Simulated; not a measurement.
# Zn3Se4, r2SCAN: a self-consistent calculation at fixed positions

Program: an electronic-structure code (development build), plane waves with its own PAW datasets. The cell is a known structure type with other elements put in, then strained and with its atoms displaced. It was generated, and needn't be a real material.

## Input

Lengths are in Å, energies in eV and positions fractional. Keys for the starting density, mixing and convergence are left out.

```yaml
crystal:
  lattice:
    - [-0.072847, 3.53512, 0.00957]
    - [2.902717, -1.812296, 5.35635]
    - [3.17592, -0.078717, -5.384489]
  atoms:
    - { symbol: Zn, position: [0.520317, 0.006512, 0.499998] }
    - { symbol: Zn, position: [0.758742, 0.514727, 0.733032] }
    - { symbol: Zn, position: [0.235768, 0.477889, 0.253601] }
    - { symbol: Se, position: [0.622947, 0.247358, 0.290155] }
    - { symbol: Se, position: [0.382078, 0.752634, 0.714344] }
    - { symbol: Se, position: [0.133528, 0.274309, 0.78926] }
    - { symbol: Se, position: [0.861581, 0.728474, 0.206508] }
kpoints:
  mp_grid: { grid: [5, 4, 4], shift: [0.0, 0.0, 0.0] }
magnetization:
  spin_polarized: false
scf:
  occupations: { method: fermi_dirac }
  lower_state_search: "off"
hamiltonian:
  pseudopotentials: { kind: paw }
  xc: r2scan
total_charge: 1
basis:
  ecutwfc: 500
```

## Result

- Free energy: -31901.3421 eV per cell, -4557.3346 eV per atom (its zero depends on the PAW datasets)
- Energy extrapolated to zero smearing: -31901.2630 eV per cell
- Valence electrons: 99
- k-points at the start of the run: 42
- Spin: not polarised

Electrons near each atom are the smooth valence density's integral over a sphere (radii in Å: Zn 1.40, Se 1.40). The spheres may overlap, only waves up to 11 Å⁻¹ are summed, and the values aren't ionic charges.

| Atom | Electrons |
|---|---|
| Zn 1 | 11.66 |
| Zn 2 | 11.83 |
| Zn 3 | 11.74 |
| Se 4 | 15.14 |
| Se 5 | 15.10 |
| Se 6 | 15.19 |
| Se 7 | 15.15 |

Long-wave Fourier components of the smooth valence density, as its integral over the cell times exp(-iG·r), in electrons:

| h k l | d, Å | Re | Im |
|---|---|---|---|
| 0 1 -1 | 5.372 | -7.34 | 1.35 |
| 0 0 1 | 5.337 | -11.2 | 0.12 |
| 0 1 0 | 5.190 | -13.7 | -0.87 |
| 1 -1 0 | 3.378 | -9.15 | 1.39 |
| 1 0 0 | 3.312 | -9.06 | 1.66 |
| 0 1 -2 | 3.125 | 6.53 | -1.37 |
| 1 0 -1 | 3.110 | 2.03 | -1.54 |
| 1 -1 1 | 3.042 | 1.27 | -0.24 |
| 0 2 -1 | 3.037 | -6.90 | 0.74 |
| 0 1 1 | 3.018 | -10.4 | 0.69 |
| 1 -1 -1 | 2.697 | 27.7 | 0.24 |
| 0 2 -2 | 2.686 | 30.3 | -0.45 |
| 0 0 2 | 2.668 | -42.8 | -1.27 |
| 1 -2 1 | 2.662 | -39.3 | -0.73 |

This state isn't known to be the ground state.
